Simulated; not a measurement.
# Na2S4Sb2, PBE: a self-consistent calculation at fixed positions

Program: an electronic-structure code (development build), plane waves with its own PAW datasets. The cell matches entry 1530128 of the Crystallography Open Database, at 1.018 times its volume per atom.

## Input

Lengths are in Å, energies in eV and positions fractional. Keys for the starting density, mixing and convergence are left out.

```yaml
crystal:
  lattice:
    - [5.862705, 0.0, 0.0]
    - [-0.007162, 5.859687, 0.0]
    - [-2.736479, -2.742022, 5.678082]
  atoms:
    - { symbol: Na, position: [0.3684, 0.6338, 0.7495] }
    - { symbol: Na, position: [0.6316, 0.3662, 0.2505] }
    - { symbol: S, position: [0.3091, 0.1319, 0.7399] }
    - { symbol: S, position: [0.6909, 0.8681, 0.2601] }
    - { symbol: Sb, position: [0.10271, 0.89721, 0.25] }
    - { symbol: Sb, position: [0.89729, 0.10279, 0.75] }
    - { symbol: S, position: [0.1319, 0.3093, 0.2406] }
    - { symbol: S, position: [0.8681, 0.6907, 0.7594] }
kpoints:
  mp_grid: { grid: [4, 4, 3], shift: [0.5, 0.0, 0.0] }
magnetization:
  spin_polarized: false
scf:
  occupations: { method: fermi_dirac }
  lower_state_search: "off"
hamiltonian:
  pseudopotentials: { kind: paw }
  xc: pbe
basis:
  ecutwfc: 420
```

## Result

- Free energy: -19555.5795 eV per cell, -2444.4474 eV per atom (its zero depends on the PAW datasets)
- Energy extrapolated to zero smearing: -19555.5792 eV per cell
- Valence electrons: 72
- k-points at the start of the run: 24
- Spin: not polarised

Electrons near each atom are the smooth valence density's integral over a sphere (radii in Å: Na 1.40, S 1.32, Sb 1.40). The spheres may overlap, only waves up to 11 Å⁻¹ are summed, and the values aren't ionic charges.

| Atom | Electrons |
|---|---|
| Na 1 | 8.24 |
| Na 2 | 8.24 |
| S 3 | 5.32 |
| S 4 | 5.32 |
| Sb 5 | 12.99 |
| Sb 6 | 12.99 |
| S 7 | 5.32 |
| S 8 | 5.32 |

Long-wave Fourier components of the smooth valence density, as the integral over the cell of the density times exp(-iG·r), in electrons:

| h k l | d, Å | Re | Im |
|---|---|---|---|
| 0 0 1 | 5.678 | -0.09 | 0.00 |
| 1 0 0 | 5.280 | 11.6 | 0.00 |
| 0 1 0 | 5.277 | 11.8 | 0.00 |
| 1 0 -1 | 5.137 | 1.72 | 0.00 |
| 0 1 -1 | 5.136 | -1.52 | 0.00 |
| 1 -1 0 | 4.147 | 11.6 | 0.00 |
| 1 1 -1 | 4.137 | -0.24 | 0.00 |
| 1 1 0 | 3.421 | 21.3 | 0.00 |
| 1 -1 1 | 3.350 | -21.0 | 0.00 |
| 1 -1 -1 | 3.348 | 20.9 | 0.00 |
| 1 1 -2 | 3.271 | -20.7 | 0.00 |
| 1 0 1 | 3.230 | 0.40 | 0.00 |
| 0 1 1 | 3.228 | -0.48 | 0.00 |
| 0 1 -2 | 3.132 | -6.16 | 0.00 |

This state isn't known to be the ground state.
